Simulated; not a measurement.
# Cl8Nb2, a composed functional: a self-consistent calculation at fixed positions

Program: an electronic-structure code (development build), plane waves with its own PAW datasets. The cell is strained, with displaced atoms. It was generated, and needn't be a real material.

## Input

Lengths are in Å, energies in eV and positions fractional. Keys for the starting density, mixing and convergence are left out.

```yaml
crystal:
  lattice:
    - [0.025647, 6.381195, 0.030215]
    - [3.669704, -3.156267, 4.271854]
    - [4.302678, 3.186864, -4.563386]
  atoms:
    - { symbol: Cl, position: [0.655224, 0.182652, 0.863406] }
    - { symbol: Cl, position: [0.342102, 0.807449, 0.115709] }
    - { symbol: Cl, position: [0.263277, 0.754719, 0.720785] }
    - { symbol: Cl, position: [0.227019, 0.268225, 0.340953] }
    - { symbol: Cl, position: [0.754764, 0.259673, 0.331685] }
    - { symbol: Cl, position: [0.809082, 0.727609, 0.687419] }
    - { symbol: Cl, position: [0.221204, 0.254414, 0.840898] }
    - { symbol: Cl, position: [0.749304, 0.762965, 0.184629] }
    - { symbol: Nb, position: [0.25437, 0.019375, 0.017075] }
    - { symbol: Nb, position: [0.781854, 0.042179, 0.019677] }
kpoints:
  mp_grid: { grid: [4, 3, 3], shift: [0.0, 0.5, 0.5] }
magnetization:
  spin_polarized: false
scf:
  occupations: { method: fermi_dirac }
  lower_state_search: "off"
hamiltonian:
  pseudopotentials: { kind: paw }
  xc: { exchange: { slater: 0.31, rpw86: 0.69 }, correlation: lyp }
basis:
  ecutwfc: 420
```

## Result

- Free energy: -17666.8441 eV per cell, -1766.6844 eV per atom (its zero depends on the PAW datasets)
- Energy extrapolated to zero smearing: -17666.8298 eV per cell
- Valence electrons: 82
- k-points at the start of the run: 19
- Spin: not polarised

Electrons near each atom are the smooth valence density's integral over a sphere (radii in Å: Cl 1.28, Nb 1.40). The spheres may overlap, only waves up to 11 Å⁻¹ are summed, and the values aren't ionic charges.

| Atom | Electrons |
|---|---|
| Cl 1 | 6.66 |
| Cl 2 | 6.61 |
| Cl 3 | 6.28 |
| Cl 4 | 6.23 |
| Cl 5 | 6.28 |
| Cl 6 | 6.17 |
| Cl 7 | 6.37 |
| Cl 8 | 6.30 |
| Nb 9 | 12.14 |
| Nb 10 | 11.84 |

Long-wave Fourier components of the smooth valence density, as the integral over the cell of the density times exp(-iG·r), in electrons:

| h k l | d, Å | Re | Im |
|---|---|---|---|
| 0 0 1 | 6.237 | 25.6 | -1.17 |
| 0 1 0 | 5.618 | 23.3 | -3.67 |
| 1 0 0 | 5.197 | -0.86 | -0.46 |
| 1 -1 1 | 5.150 | 1.23 | -0.34 |
| 1 0 1 | 4.993 | 0.83 | -1.21 |
| 1 -1 0 | 4.951 | -0.26 | 0.64 |
| 0 1 -1 | 4.418 | 24.8 | 0.59 |
| 0 1 1 | 3.967 | 16.7 | -3.16 |
| 1 0 -1 | 3.423 | -5.45 | -2.26 |
| 1 -1 2 | 3.409 | -3.19 | 0.00 |
| 1 0 2 | 3.251 | 1.60 | -1.50 |
| 1 -1 -1 | 3.240 | -5.43 | 2.11 |
| 1 1 0 | 3.217 | -1.24 | -0.90 |
| 2 -1 1 | 3.190 | -13.5 | 7.79 |

This state isn't known to be the ground state.
